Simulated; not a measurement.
# NOH3, a composed functional: a self-consistent calculation at fixed positions

Program: an electronic-structure code (development build), plane waves with its own PAW datasets. The system is an isolated atom, molecule or cluster in a periodic box.

## Input

Lengths are in Å, energies in eV and positions fractional. Keys for the starting density, mixing and convergence are left out.

```yaml
crystal:
  lattice:
    - [12.934228, 0.0, 0.0]
    - [0.0, 13.309715, 0.0]
    - [0.0, 0.0, 12.452633]
  atoms:
    - { symbol: "N", position: [0.487206166, 0.488620832, 0.545713223] }
    - { symbol: O, position: [0.53780613, 0.574967121, 0.521648503] }
    - { symbol: H, position: [0.437371808, 0.477018688, 0.480451843] }
    - { symbol: H, position: [0.540318809, 0.425032879, 0.529234969] }
    - { symbol: H, position: [0.562628192, 0.572634566, 0.454286777] }
kpoints:
  mp_grid: { grid: [1, 1, 1], shift: [0.0, 0.0, 0.0] }
magnetization:
  spin_polarized: false
scf:
  occupations: { method: fermi_dirac }
  lower_state_search: "off"
hamiltonian:
  pseudopotentials: { kind: paw }
  xc: { exchange: r2scan, correlation: pbesol }
basis:
  ecutwfc: 500
```

## Result

- Free energy: -1001.8789 eV per cell, -200.3758 eV per atom (its zero depends on the PAW datasets)
- Energy extrapolated to zero smearing: -1001.8789 eV per cell
- Valence electrons: 14
- k-points at the start of the run: 1
- Spin: not polarised

Electrons near each atom are the smooth valence density's integral over a sphere (radii in Å: N 1.02, O 0.95, H 0.66). The spheres may overlap, only waves up to 11 Å⁻¹ are summed, and the values aren't ionic charges.

| Atom | Electrons |
|---|---|
| N 1 | 5.51 |
| O 2 | 6.13 |
| H 3 | 0.94 |
| H 4 | 0.84 |
| H 5 | 1.27 |

Long-wave Fourier components of the smooth valence density, as its integral over the cell times exp(-iG·r), in electrons:

| h k l | d, Å | Re | Im |
|---|---|---|---|
| 0 1 0 | 13.310 | -12.8 | 2.28 |
| 1 0 0 | 12.934 | -13.4 | 1.19 |
| 0 0 1 | 12.453 | -13.3 | 2.22 |
| 1 1 0 | 9.276 | 11.5 | -3.12 |
| 1 -1 0 | 9.276 | 13.0 | 1.19 |
| 0 1 1 | 9.093 | 12.1 | -4.31 |
| 0 1 -1 | 9.093 | 12.4 | -0.15 |
| 1 0 1 | 8.971 | 12.6 | -3.31 |
| 1 0 -1 | 8.971 | 12.8 | 0.98 |
| 1 1 1 | 7.439 | -10.7 | 5.01 |
| 1 1 -1 | 7.439 | -11.1 | 1.10 |
| 1 -1 1 | 7.439 | -12.5 | 0.91 |
| 1 -1 -1 | 7.439 | -12.3 | -3.22 |
| 0 2 0 | 6.655 | 9.76 | -3.73 |

This state isn't known to be the ground state.
